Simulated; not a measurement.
# MoP, LDA +U with spin-orbit coupling: a self-consistent calculation at fixed positions

Program: an electronic-structure code (development build), plane waves with its own PAW datasets. The cell is a known structure type with other elements put in, at an estimated volume. It was generated, and needn't be a real material.

## Input

Lengths are in Å, energies in eV and positions fractional. Keys for the starting density, mixing and convergence are left out.

```yaml
crystal:
  lattice:
    - [0.0, 2.648937, 2.648937]
    - [2.648937, 0.0, 2.648937]
    - [2.648937, 2.648937, 0.0]
  atoms:
    - { symbol: Mo, position: [0.0, 0.0, 0.0] }
    - { symbol: P, position: [0.5, 0.5, 0.5] }
kpoints:
  mp_grid: { grid: [6, 6, 6], shift: [0.0, 0.0, 0.0] }
magnetization:
  noncollinear: true
  spin_orbit: true
scf:
  occupations: { method: fermi_dirac, width: 0.0135 }
hamiltonian:
  pseudopotentials: { kind: paw_fr }
  xc: lda
  hubbard:
    projectors: all-electron-ortho-atomic
    sites: [{ species: Mo, l: d, u: 2.19, j: 0.88 }]
basis:
  ecutwfc: 420
```

## Result

- Free energy: -5567.5094 eV per cell, -2783.7547 eV per atom (its zero depends on the PAW datasets)
- Energy extrapolated to zero smearing: -5567.5082 eV per cell
- Valence electrons: 19
- k-points at the start of the run: 16
- Spin: spinor wavefunctions, with every site's spin moment under 0.01 μB

Electrons near each atom are the smooth valence density's integral over a sphere (radii in Å: Mo 1.40, P 1.39). The spheres may overlap, only waves up to 11 Å⁻¹ are summed, and the values aren't ionic charges.

| Atom | Electrons |
|---|---|
| Mo 1 | 12.39 |
| P 2 | 4.60 |

Eigenvalues of the Hubbard occupation matrices (spin and orbital together):

- Mo 1 4d: 0.48 0.48 0.49 0.49 0.49 0.49 0.59 0.59 0.59 0.59

Long-wave Fourier components of the smooth valence density, as its integral over the cell times exp(-iG·r), in electrons:

| h k l | d, Å | Re | Im |
|---|---|---|---|
| 0 0 1 | 3.059 | 5.98 | 0.00 |
| 0 1 0 | 3.059 | 5.98 | 0.00 |
| 1 0 0 | 3.059 | 5.98 | 0.00 |
| 1 1 1 | 3.059 | 5.98 | 0.00 |
| 0 1 1 | 2.649 | 7.86 | 0.00 |
| 1 0 1 | 2.649 | 7.86 | 0.00 |
| 1 1 0 | 2.649 | 7.86 | 0.00 |
| 0 1 -1 | 1.873 | 4.00 | 0.00 |
| 1 0 -1 | 1.873 | 4.00 | 0.00 |
| 1 1 2 | 1.873 | 4.00 | 0.00 |
| 1 2 1 | 1.873 | 4.00 | 0.00 |
| 1 -1 0 | 1.873 | 4.00 | 0.00 |
| 2 1 1 | 1.873 | 4.00 | 0.00 |
| 0 1 2 | 1.597 | 2.81 | 0.00 |

A later search on this cell and these settings reached a lower state, so the state above isn't the ground state.
